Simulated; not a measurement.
# Cu2As2O7, a composed functional: a self-consistent calculation at fixed positions

Program: an electronic-structure code (development build), plane waves with its own PAW datasets. The cell matches entry 4505378 of the Crystallography Open Database, at 1.033 times its volume per atom.

## Input

Lengths are in Å, energies in eV and positions fractional. Keys for the starting density, mixing and convergence are left out.

```yaml
crystal:
  lattice:
    - [3.587537, 4.183379, 0.0]
    - [3.587537, -4.183379, 0.0]
    - [1.698994, 0.0, -4.616226]
  atoms:
    - { symbol: Cu, position: [0.314, 0.686, 0.5] }
    - { symbol: Cu, position: [0.686, 0.314, 0.5] }
    - { symbol: As, position: [0.204, 0.204, 0.095] }
    - { symbol: As, position: [0.796, 0.796, 0.905] }
    - { symbol: O, position: [0.0, 0.0, 0.0] }
    - { symbol: O, position: [0.397, 0.397, 0.762] }
    - { symbol: O, position: [0.603, 0.603, 0.238] }
    - { symbol: O, position: [0.39, 0.06, 0.303] }
    - { symbol: O, position: [0.94, 0.61, 0.697] }
    - { symbol: O, position: [0.61, 0.94, 0.697] }
    - { symbol: O, position: [0.06, 0.39, 0.303] }
kpoints:
  mp_grid: { grid: [4, 4, 4], shift: [0.5, 0.5, 0.5] }
magnetization:
  spin_polarized: false
scf:
  occupations: { method: cold, width: 0.0321 }
  lower_state_search: "off"
hamiltonian:
  pseudopotentials: { kind: paw }
  xc: { exchange: { pbe: 0.75, b88: 0.25 }, correlation: lyp }
basis:
  ecutwfc: 420
```

## Result

- Free energy: -26944.1464 eV per cell, -2449.4679 eV per atom (its zero depends on the PAW datasets)
- Energy extrapolated to zero smearing: -26944.1470 eV per cell
- Valence electrons: 110
- k-points at the start of the run: 20
- Spin: not polarised

Electrons near each atom are the smooth valence density's integral over a sphere (radii in Å: Cu 1.40, As 1.40, O 0.95). The spheres may overlap, only waves up to 11 Å⁻¹ are summed, and the values aren't ionic charges.

| Atom | Electrons |
|---|---|
| Cu 1 | 18.71 |
| Cu 2 | 18.71 |
| As 3 | 16.13 |
| As 4 | 16.13 |
| O 5 | 5.96 |
| O 6 | 5.75 |
| O 7 | 5.75 |
| O 8 | 5.67 |
| O 9 | 5.67 |
| O 10 | 5.67 |
| O 11 | 5.67 |

Long-wave Fourier components of the smooth valence density, as its integral over the cell times exp(-iG·r), in electrons:

| h k l | d, Å | Re | Im |
|---|---|---|---|
| 0 1 0 | 5.246 | -7.77 | 0.00 |
| 1 0 0 | 5.246 | -7.77 | 0.00 |
| 0 0 1 | 4.616 | -14.2 | 0.00 |
| 1 -1 0 | 4.183 | 6.14 | 0.00 |
| 0 1 1 | 4.047 | 5.95 | 0.00 |
| 1 0 1 | 4.047 | 5.95 | 0.00 |
| 1 1 0 | 3.367 | 1.88 | 0.00 |
| 1 1 1 | 3.320 | -54.5 | 0.00 |
| 1 -1 1 | 3.100 | 44.8 | 0.00 |
| 1 -1 -1 | 3.100 | 44.8 | 0.00 |
| 0 1 -1 | 3.079 | 33.4 | 0.00 |
| 1 0 -1 | 3.079 | 33.4 | 0.00 |
| 0 2 0 | 2.623 | -20.3 | 0.00 |
| 2 0 0 | 2.623 | -20.3 | 0.00 |

This state isn't known to be the ground state.
